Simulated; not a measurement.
# Ru4S4C4Eu2, r2SCAN: a self-consistent calculation at fixed positions

Program: an electronic-structure code (development build), plane waves with its own PAW datasets. The cell is disordered. It was generated, and needn't be a real material.

## Input

Lengths are in Å, energies in eV and positions fractional. Keys for the starting density, mixing and convergence are left out.

```yaml
crystal:
  lattice:
    - [7.621781, 0.852437, 2.716462]
    - [-0.282131, 6.773005, -0.728245]
    - [-0.359908, -1.217829, 6.356314]
  atoms:
    - { symbol: Ru, position: [0.168222, 0.594613, 0.580342] }
    - { symbol: Ru, position: [0.605022, 0.066472, 0.413678] }
    - { symbol: Ru, position: [0.725148, 0.625139, 0.912963] }
    - { symbol: Ru, position: [0.959383, 0.410056, 0.111554] }
    - { symbol: S, position: [0.828921, 0.025174, 0.982979] }
    - { symbol: S, position: [0.639142, 0.641038, 0.370381] }
    - { symbol: S, position: [0.380723, 0.776608, 0.284207] }
    - { symbol: S, position: [0.145581, 0.009867, 0.831522] }
    - { symbol: C, position: [0.755727, 0.401893, 0.499606] }
    - { symbol: C, position: [0.230446, 0.311743, 0.755985] }
    - { symbol: C, position: [0.249803, 0.569273, 0.032667] }
    - { symbol: C, position: [0.876049, 0.792474, 0.604626] }
    - { symbol: Eu, position: [0.459302, 0.185394, 0.998678] }
    - { symbol: Eu, position: [0.055732, 0.098517, 0.410376] }
kpoints:
  mp_grid: { grid: [3, 3, 3], shift: [0.0, 0.0, 0.0] }
magnetization:
  spin_polarized: false
scf:
  occupations: { method: fermi_dirac }
  lower_state_search: standard
hamiltonian:
  pseudopotentials: { kind: paw }
  xc: r2scan
basis:
  ecutwfc: 500
```

## Result

- Free energy: -45711.9661 eV per cell, -3265.1404 eV per atom (its zero depends on the PAW datasets)
- Energy extrapolated to zero smearing: -45711.5656 eV per cell
- Valence electrons: 138
- k-points at the start of the run: 14
- Spin: not polarised

Electrons near each atom are the smooth valence density's integral over a sphere (radii in Å: Ru 1.40, S 1.32, C 1.06, Eu 1.40). The spheres may overlap, only waves up to 11 Å⁻¹ are summed, and the values aren't ionic charges.

| Atom | Electrons |
|---|---|
| Ru 1 | 14.49 |
| Ru 2 | 14.58 |
| Ru 3 | 14.51 |
| Ru 4 | 14.53 |
| S 5 | 5.10 |
| S 6 | 5.04 |
| S 7 | 5.11 |
| S 8 | 5.12 |
| C 9 | 3.11 |
| C 10 | 3.15 |
| C 11 | 3.07 |
| C 12 | 3.05 |
| Eu 13 | 14.55 |
| Eu 14 | 14.53 |

Long-wave Fourier components of the smooth valence density, as its integral over the cell times exp(-iG·r), in electrons:

| h k l | d, Å | Re | Im |
|---|---|---|---|
| 1 0 0 | 7.816 | 8.85 | 5.29 |
| 0 1 0 | 6.486 | -2.28 | -9.77 |
| 0 0 1 | 5.964 | 0.63 | -8.18 |
| 1 0 1 | 5.536 | -1.84 | 11.9 |
| 1 1 0 | 5.291 | -17.6 | -0.30 |
| 0 1 -1 | 5.269 | -2.55 | 0.88 |
| 1 -1 0 | 4.737 | -8.10 | -0.34 |
| 1 -1 1 | 4.717 | 19.2 | -3.00 |
| 1 0 -1 | 4.213 | -12.9 | 7.08 |
| 1 1 -1 | 4.089 | -5.85 | -6.93 |
| 2 0 0 | 3.908 | 3.15 | -19.0 |
| 0 1 1 | 3.841 | -23.0 | -15.6 |
| 1 1 1 | 3.839 | -27.5 | -10.7 |
| 2 0 1 | 3.783 | 4.44 | 7.69 |

This state isn't known to be the ground state.
